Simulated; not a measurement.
# H6Cs2Be2, a composed functional: a self-consistent calculation at fixed positions

Program: an electronic-structure code (development build), plane waves with its own PAW datasets. The cell is strained, with displaced atoms. It was generated, and needn't be a real material.

## Input

Lengths are in Å, energies in eV and positions fractional. Keys for the starting density, mixing and convergence are left out.

```yaml
crystal:
  lattice:
    - [5.222207, -0.005382, 0.076282]
    - [-0.006268, 6.121619, -0.021697]
    - [-2.36818, -0.024721, 7.601842]
  atoms:
    - { symbol: H, position: [0.911611, 0.248443, 0.641239] }
    - { symbol: H, position: [0.111984, 0.747248, 0.36929] }
    - { symbol: Cs, position: [0.16776, 0.748495, 0.766893] }
    - { symbol: Cs, position: [0.816141, 0.251924, 0.226376] }
    - { symbol: H, position: [0.683768, 0.440225, 0.819391] }
    - { symbol: H, position: [0.298388, 0.949314, 0.180444] }
    - { symbol: H, position: [0.29764, 0.557501, 0.171575] }
    - { symbol: H, position: [0.69158, 0.043712, 0.82379] }
    - { symbol: Be, position: [0.766904, 0.239404, 0.757195] }
    - { symbol: Be, position: [0.248093, 0.753353, 0.238108] }
kpoints:
  mp_grid: { grid: [4, 3, 3], shift: [0.5, 0.5, 0.0] }
magnetization:
  spin_polarized: false
scf:
  occupations: { method: fermi_dirac }
  lower_state_search: "off"
hamiltonian:
  pseudopotentials: { kind: paw }
  xc: { exchange: { rpw86: 0.22, rpbe: 0.78 }, correlation: pbe }
basis:
  ecutwfc: 420
```

## Result

- Free energy: -11666.0204 eV per cell, -1166.6020 eV per atom (its zero depends on the PAW datasets)
- Energy extrapolated to zero smearing: -11666.0204 eV per cell
- Valence electrons: 28
- k-points at the start of the run: 18
- Spin: not polarised

Electrons near each atom are the smooth valence density's integral over a sphere (radii in Å: H 0.66, Cs 1.40, Be 1.31). The spheres may overlap, only waves up to 11 Å⁻¹ are summed, and the values aren't ionic charges.

| Atom | Electrons |
|---|---|
| H 1 | 0.73 |
| H 2 | 0.70 |
| Cs 3 | 6.68 |
| Cs 4 | 6.68 |
| H 5 | 0.70 |
| H 6 | 0.73 |
| H 7 | 0.72 |
| H 8 | 0.70 |
| Be 9 | 2.27 |
| Be 10 | 2.35 |

Long-wave Fourier components of the smooth valence density, as its integral over the cell times exp(-iG·r), in electrons:

| h k l | d, Å | Re | Im |
|---|---|---|---|
| 0 0 1 | 7.636 | 2.54 | 0.12 |
| 0 1 0 | 6.122 | 0.01 | 0.05 |
| 1 0 0 | 5.008 | 5.64 | 0.05 |
| 1 0 -1 | 4.868 | -4.43 | -0.29 |
| 0 1 -1 | 4.793 | 6.07 | -0.29 |
| 0 1 1 | 4.760 | -6.05 | -0.16 |
| 1 -1 0 | 3.884 | -12.2 | -0.23 |
| 1 1 0 | 3.869 | 12.2 | 0.38 |
| 0 0 2 | 3.818 | -13.0 | -0.44 |
| 1 1 -1 | 3.811 | 4.18 | 0.28 |
| 1 -1 -1 | 3.809 | -3.74 | -0.31 |
| 1 0 1 | 3.731 | 0.64 | 0.64 |
| 1 0 -2 | 3.562 | -3.06 | 0.04 |
| 0 1 -2 | 3.250 | 2.34 | -0.02 |

This state isn't known to be the ground state.
